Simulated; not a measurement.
# Ir3TeB2, PBEsol: a self-consistent calculation at fixed positions

Program: an electronic-structure code (development build), plane waves with its own PAW datasets. The cell is a known structure type with other elements put in, then strained and with its atoms displaced. It was generated, and needn't be a real material.

## Input

Lengths are in Å, energies in eV and positions fractional. Keys for the starting density, mixing and convergence are left out.

```yaml
crystal:
  lattice:
    - [2.653749, 4.549447, -0.162122]
    - [-2.67766, 4.563252, -0.015192]
    - [-0.08274, -0.057648, 3.071787]
  atoms:
    - { symbol: Ir, position: [0.509559, 0.476397, 0.513645] }
    - { symbol: Ir, position: [0.499107, 0.942573, 0.51955] }
    - { symbol: Ir, position: [0.037222, 0.491896, 0.532507] }
    - { symbol: Te, position: [0.995689, 0.000746, 0.935048] }
    - { symbol: B, position: [0.30684, 0.326281, 0.087917] }
    - { symbol: B, position: [0.680758, 0.666777, 0.014369] }
kpoints:
  mp_grid: { grid: [4, 4, 6], shift: [0.5, 0.5, 0.5] }
magnetization:
  spin_polarized: false
scf:
  occupations: { method: fermi_dirac }
  lower_state_search: "off"
hamiltonian:
  pseudopotentials: { kind: paw }
  xc: pbesol
basis:
  ecutwfc: 420
```

## Result

- Free energy: -42601.2892 eV per cell, -7100.2149 eV per atom (its zero depends on the PAW datasets)
- Energy extrapolated to zero smearing: -42601.2572 eV per cell
- Valence electrons: 73
- k-points at the start of the run: 48
- Spin: not polarised

Electrons near each atom are the smooth valence density's integral over a sphere (radii in Å: Ir 1.40, Te 1.40, B 1.15). The spheres may overlap, only waves up to 11 Å⁻¹ are summed, and the values aren't ionic charges.

| Atom | Electrons |
|---|---|
| Ir 1 | 16.59 |
| Ir 2 | 16.69 |
| Ir 3 | 16.78 |
| Te 4 | 14.04 |
| B 5 | 3.64 |
| B 6 | 3.50 |

Long-wave Fourier components of the smooth valence density, as its integral over the cell times exp(-iG·r), in electrons:

| h k l | d, Å | Re | Im |
|---|---|---|---|
| 0 1 0 | 4.611 | -3.81 | 1.98 |
| 1 0 0 | 4.584 | -3.05 | -2.11 |
| 1 1 0 | 4.554 | -2.58 | -1.04 |
| 0 0 1 | 3.067 | -18.9 | 7.00 |
| 1 -1 0 | 2.663 | 2.38 | 4.19 |
| 1 2 0 | 2.645 | 4.09 | -8.71 |
| 1 0 -1 | 2.631 | 15.8 | -1.60 |
| 2 1 0 | 2.630 | 1.74 | 7.03 |
| 1 1 -1 | 2.590 | 13.5 | -1.00 |
| 0 1 1 | 2.587 | 14.6 | 0.86 |
| 0 1 -1 | 2.521 | 15.3 | -3.22 |
| 1 1 1 | 2.499 | 13.5 | 2.36 |
| 1 0 1 | 2.474 | 14.5 | 4.89 |
| 0 2 0 | 2.305 | 25.7 | 7.67 |

This state isn't known to be the ground state.
